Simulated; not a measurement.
# Sn4Ca8, BLYP: a self-consistent calculation at fixed positions

Program: an electronic-structure code (development build), plane waves with its own PAW datasets. The cell is a known structure type with other elements put in, then strained and with its atoms displaced. It was generated, and needn't be a real material.

## Input

Lengths are in Å, energies in eV and positions fractional. Keys for the starting density, mixing and convergence are left out.

```yaml
crystal:
  lattice:
    - [8.275544, -0.068242, -0.008678]
    - [-0.041881, 5.00221, -0.022649]
    - [-0.00998, -0.042444, 9.338362]
  atoms:
    - { symbol: Sn, position: [0.258688, 0.269168, 0.390505] }
    - { symbol: Sn, position: [0.233343, 0.753528, 0.888044] }
    - { symbol: Sn, position: [0.763657, 0.235005, 0.118414] }
    - { symbol: Sn, position: [0.734453, 0.746401, 0.615674] }
    - { symbol: Ca, position: [0.154112, 0.231955, 0.068273] }
    - { symbol: Ca, position: [0.350452, 0.757028, 0.572793] }
    - { symbol: Ca, position: [0.648638, 0.247139, 0.427256] }
    - { symbol: Ca, position: [0.853292, 0.728018, 0.923987] }
    - { symbol: Ca, position: [0.009217, 0.269674, 0.681544] }
    - { symbol: Ca, position: [0.485368, 0.761639, 0.184153] }
    - { symbol: Ca, position: [0.51966, 0.250508, 0.819541] }
    - { symbol: Ca, position: [0.980742, 0.759318, 0.318508] }
kpoints:
  mp_grid: { grid: [2, 4, 2], shift: [0.0, 0.0, 0.5] }
magnetization:
  spin_polarized: false
scf:
  occupations: { method: fermi_dirac }
  lower_state_search: "off"
hamiltonian:
  pseudopotentials: { kind: paw }
  xc: blyp
basis:
  ecutwfc: 420
```

## Result

- Free energy: -38751.5113 eV per cell, -3229.2926 eV per atom (its zero depends on the PAW datasets)
- Energy extrapolated to zero smearing: -38751.5013 eV per cell
- Valence electrons: 136
- k-points at the start of the run: 8
- Spin: not polarised

Electrons near each atom are the smooth valence density's integral over a sphere (radii in Å: Sn 1.40, Ca 1.40). The spheres may overlap, only waves up to 11 Å⁻¹ are summed, and the values aren't ionic charges.

| Atom | Electrons |
|---|---|
| Sn 1 | 12.40 |
| Sn 2 | 12.41 |
| Sn 3 | 12.40 |
| Sn 4 | 12.41 |
| Ca 5 | 8.49 |
| Ca 6 | 8.49 |
| Ca 7 | 8.49 |
| Ca 8 | 8.49 |
| Ca 9 | 8.36 |
| Ca 10 | 8.36 |
| Ca 11 | 8.35 |
| Ca 12 | 8.35 |

Long-wave Fourier components of the smooth valence density, as its integral over the cell times exp(-iG·r), in electrons:

| h k l | d, Å | Re | Im |
|---|---|---|---|
| 0 0 1 | 9.338 | -0.34 | 0.30 |
| 1 0 0 | 8.275 | 0.40 | 0.54 |
| 1 0 -1 | 6.200 | 7.11 | -0.65 |
| 1 0 1 | 6.186 | 7.16 | -0.12 |
| 0 1 0 | 5.002 | 0.03 | 0.13 |
| 0 0 2 | 4.669 | 5.01 | 0.43 |
| 0 1 -1 | 4.426 | 16.8 | 2.49 |
| 0 1 1 | 4.392 | -12.8 | -2.09 |
| 1 -1 0 | 4.312 | -1.44 | 0.22 |
| 1 1 0 | 4.249 | -0.87 | 0.29 |
| 2 0 0 | 4.137 | -22.5 | -0.67 |
| 1 0 -2 | 4.070 | -21.0 | -3.43 |
| 1 0 2 | 4.062 | 21.1 | -1.75 |
| 1 -1 1 | 3.925 | -9.63 | -3.14 |

This state isn't known to be the ground state.
